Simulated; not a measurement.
# LuNaS2Ag4Cd2Mg2, a composed functional: a self-consistent calculation at fixed positions

Program: an electronic-structure code (development build), plane waves with its own PAW datasets. The cell is a stack of two films. It was generated, and needn't be a real material.

## Input

Lengths are in Å, energies in eV and positions fractional. Keys for the starting density, mixing and convergence are left out.

```yaml
crystal:
  lattice:
    - [4.280233, -0.016238, -0.020668]
    - [-2.126053, -3.731333, 0.008332]
    - [-0.073711, 0.008246, 15.317226]
  atoms:
    - { symbol: Lu, position: [0.69643, 0.980011, 0.037223] }
    - { symbol: Na, position: [0.359894, 0.284201, 0.221506] }
    - { symbol: S, position: [0.01101, 0.63823, 0.11641] }
    - { symbol: S, position: [0.696069, 0.970063, 0.315718] }
    - { symbol: Ag, position: [0.402345, 0.213579, 0.413245] }
    - { symbol: Ag, position: [0.068862, 0.559304, 0.712968] }
    - { symbol: Ag, position: [0.730538, 0.845255, 0.552784] }
    - { symbol: Ag, position: [0.42373, 0.226512, 0.854045] }
    - { symbol: Cd, position: [0.390183, 0.176183, 0.637418] }
    - { symbol: Cd, position: [0.079288, 0.541595, 0.926939] }
    - { symbol: Mg, position: [0.08412, 0.554054, 0.481114] }
    - { symbol: Mg, position: [0.750068, 0.869688, 0.781124] }
kpoints:
  mp_grid: { grid: [5, 5, 2], shift: [0.5, 0.0, 0.5] }
magnetization:
  spin_polarized: false
scf:
  occupations: { method: fermi_dirac }
  lower_state_search: "off"
hamiltonian:
  pseudopotentials: { kind: paw }
  xc:
    exchange: { pbe: { weight: 1.0, kappa: 0.902, mu: 0.1365 } }
    correlation: { pbe: { weight: 1.0, beta: 0.0687 } }
basis:
  ecutwfc: 420
```

## Result

- Free energy: -68158.8177 eV per cell, -5679.9015 eV per atom (its zero depends on the PAW datasets)
- Energy extrapolated to zero smearing: -68158.7593 eV per cell
- Valence electrons: 182
- k-points at the start of the run: 25
- Spin: not polarised

Electrons near each atom are the smooth valence density's integral over a sphere (radii in Å: Lu 1.40, Na 1.40, S 1.32, Ag 1.40, Cd 1.40, Mg 1.40). The spheres may overlap, only waves up to 11 Å⁻¹ are summed, and the values aren't ionic charges.

| Atom | Electrons |
|---|---|
| Lu 1 | 22.82 |
| Na 2 | 8.30 |
| S 3 | 5.32 |
| S 4 | 5.15 |
| Ag 5 | 18.05 |
| Ag 6 | 18.18 |
| Ag 7 | 18.12 |
| Ag 8 | 18.17 |
| Cd 9 | 18.86 |
| Cd 10 | 18.96 |
| Mg 11 | 9.02 |
| Mg 12 | 9.11 |

Long-wave Fourier components of the smooth valence density, as its integral over the cell times exp(-iG·r), in electrons:

| h k l | d, Å | Re | Im |
|---|---|---|---|
| 0 0 1 | 15.317 | -2.15 | 37.9 |
| 0 0 2 | 7.658 | 20.3 | 1.43 |
| 0 0 3 | 5.106 | 6.78 | -2.19 |
| 0 0 4 | 3.829 | -1.69 | 4.63 |
| 0 1 0 | 3.739 | 8.81 | -13.8 |
| 1 0 0 | 3.727 | -13.4 | -4.16 |
| 1 -1 0 | 3.703 | -7.39 | -4.75 |
| 0 1 -1 | 3.634 | 5.13 | 14.6 |
| 0 1 1 | 3.632 | -5.81 | -5.56 |
| 1 0 -1 | 3.629 | 3.70 | 2.14 |
| 1 0 1 | 3.614 | 16.1 | 19.9 |
| 1 -1 -1 | 3.606 | -26.7 | 30.6 |
| 1 -1 1 | 3.593 | -12.5 | 10.3 |
| 1 0 -2 | 3.363 | -15.6 | 21.9 |

This state isn't known to be the ground state.
